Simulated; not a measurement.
# LaNi2Si2, PBEsol: a self-consistent calculation at fixed positions

Program: an electronic-structure code (development build), plane waves with its own PAW datasets. The cell is a known structure type with other elements put in, then strained and with its atoms displaced. It was generated, and needn't be a real material.

## Input

Lengths are in Å, energies in eV and positions fractional. Keys for the starting density, mixing and convergence are left out.

```yaml
crystal:
  lattice:
    - [0.022889, 3.965543, -0.050933]
    - [4.00129, 0.022889, -0.038988]
    - [2.063221, 2.061013, -5.281992]
  atoms:
    - { symbol: La, position: [0.000644, 0.991654, 0.00534] }
    - { symbol: Ni, position: [0.751434, 0.255496, 0.500828] }
    - { symbol: Ni, position: [0.245889, 0.746246, 0.499199] }
    - { symbol: Si, position: [0.381965, 0.36426, 0.258136] }
    - { symbol: Si, position: [0.623012, 0.626289, 0.758152] }
kpoints:
  mp_grid: { grid: [5, 5, 4], shift: [0.0, 0.0, 0.5] }
magnetization:
  spin_polarized: false
scf:
  occupations: { method: fermi_dirac, width: 0.0871 }
  lower_state_search: "off"
hamiltonian:
  pseudopotentials: { kind: paw }
  xc: pbesol
basis:
  ecutwfc: 420
```

## Result

- Free energy: -19017.9932 eV per cell, -3803.5986 eV per atom (its zero depends on the PAW datasets)
- Energy extrapolated to zero smearing: -19017.9324 eV per cell
- Valence electrons: 55
- k-points at the start of the run: 50
- Spin: not polarised

Electrons near each atom are the smooth valence density's integral over a sphere (radii in Å: La 1.40, Ni 1.38, Si 1.40). The spheres may overlap, only waves up to 11 Å⁻¹ are summed, and the values aren't ionic charges.

| Atom | Electrons |
|---|---|
| La 1 | 8.27 |
| Ni 2 | 17.78 |
| Ni 3 | 17.78 |
| Si 4 | 3.58 |
| Si 5 | 3.52 |

Long-wave Fourier components of the smooth valence density, as its integral over the cell times exp(-iG·r), in electrons:

| h k l | d, Å | Re | Im |
|---|---|---|---|
| 0 0 1 | 5.235 | -24.9 | -0.26 |
| 0 1 1 | 3.761 | 3.99 | 0.16 |
| 1 0 1 | 3.739 | 2.45 | -0.05 |
| 0 1 0 | 3.713 | 2.26 | 0.23 |
| 1 0 0 | 3.677 | 3.46 | 0.02 |
| 1 1 1 | 2.832 | -21.1 | -0.10 |
| 1 -1 0 | 2.800 | -21.1 | -0.65 |
| 0 1 2 | 2.655 | 3.11 | -0.11 |
| 1 0 2 | 2.653 | 4.87 | -0.34 |
| 0 0 2 | 2.618 | 26.9 | -0.05 |
| 0 1 -1 | 2.605 | 4.55 | 0.34 |
| 1 0 -1 | 2.587 | 3.51 | 0.11 |
| 1 1 2 | 2.525 | 27.5 | 0.02 |
| 1 -1 1 | 2.474 | 27.0 | 0.11 |

This state isn't known to be the ground state.
